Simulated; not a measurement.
# Si3S2Pb2, a composed functional: a self-consistent calculation at fixed positions

Program: an electronic-structure code (development build), plane waves with its own PAW datasets. The cell is a known structure type with other elements put in, at an estimated volume. It was generated, and needn't be a real material.

## Input

Lengths are in Å, energies in eV and positions fractional. Keys for the starting density, mixing and convergence are left out.

```yaml
crystal:
  lattice:
    - [2.856757, 4.948043, 0.0]
    - [-2.856757, 4.948043, 0.0]
    - [0.0, -3.298695, 4.844081]
  atoms:
    - { symbol: Si, position: [0.0, 0.0, 0.5] }
    - { symbol: Si, position: [0.5, 0.0, 0.5] }
    - { symbol: Si, position: [0.0, 0.5, 0.5] }
    - { symbol: S, position: [0.2809, 0.2809, 0.8427] }
    - { symbol: S, position: [0.7191, 0.7191, 0.1573] }
    - { symbol: Pb, position: [0.5, 0.5, 0.5] }
    - { symbol: Pb, position: [0.0, 0.0, 0.0] }
kpoints:
  mp_grid: { grid: [2, 2, 2], shift: [0, 0, 0] }
magnetization:
  spin_polarized: false
scf:
  occupations: { method: fermi_dirac, width: 0.0411 }
hamiltonian:
  pseudopotentials: { kind: paw }
  xc: { exchange: pbesol, correlation: pbesol, exx: { coeff: 0.342 } }
basis:
  ecutwfc: 420
```

## Result

The hybrid ran on the mesh above. Its free energy and density were then corrected to a 4×4×4 mesh, by adding the change that a PBEsol run showed between the two meshes.

- Free energy: -27292.5742 eV per cell, -3898.9392 eV per atom (its zero depends on the PAW datasets)
- Valence electrons: 52
- k-points at the start of the run: 4
- Spin: not polarised

Electrons near each atom are the smooth valence density's integral over a sphere (radii in Å: Si 1.40, S 1.32, Pb 1.40). The spheres may overlap, only waves up to 11 Å⁻¹ are summed, and the values aren't ionic charges.

| Atom | Electrons |
|---|---|
| Si 1 | 3.41 |
| Si 2 | 3.41 |
| Si 3 | 3.41 |
| S 4 | 5.47 |
| S 5 | 5.47 |
| Pb 6 | 12.03 |
| Pb 7 | 11.98 |

Long-wave Fourier components of the smooth valence density, as its integral over the cell times exp(-iG·r), in electrons:

| h k l | d, Å | Re | Im |
|---|---|---|---|
| 0 0 1 | 4.844 | -2.44 | 0.00 |
| 0 1 0 | 4.684 | 0.70 | 0.00 |
| 1 0 0 | 4.684 | 0.70 | 0.00 |
| 1 1 -1 | 4.684 | 0.70 | 0.00 |
| 0 1 -1 | 4.090 | 10.2 | 0.00 |
| 1 0 -1 | 4.090 | 10.2 | 0.00 |
| 1 1 0 | 4.090 | 10.2 | 0.00 |
| 0 1 1 | 2.928 | 17.1 | 0.00 |
| 1 0 1 | 2.928 | 17.1 | 0.00 |
| 1 1 -2 | 2.928 | 17.1 | 0.00 |
| 1 2 -1 | 2.857 | 18.0 | 0.00 |
| 1 -1 0 | 2.857 | 18.0 | 0.00 |
| 2 1 -1 | 2.857 | 18.0 | 0.00 |
| 0 1 -2 | 2.506 | -2.73 | 0.00 |

This state isn't known to be the ground state.
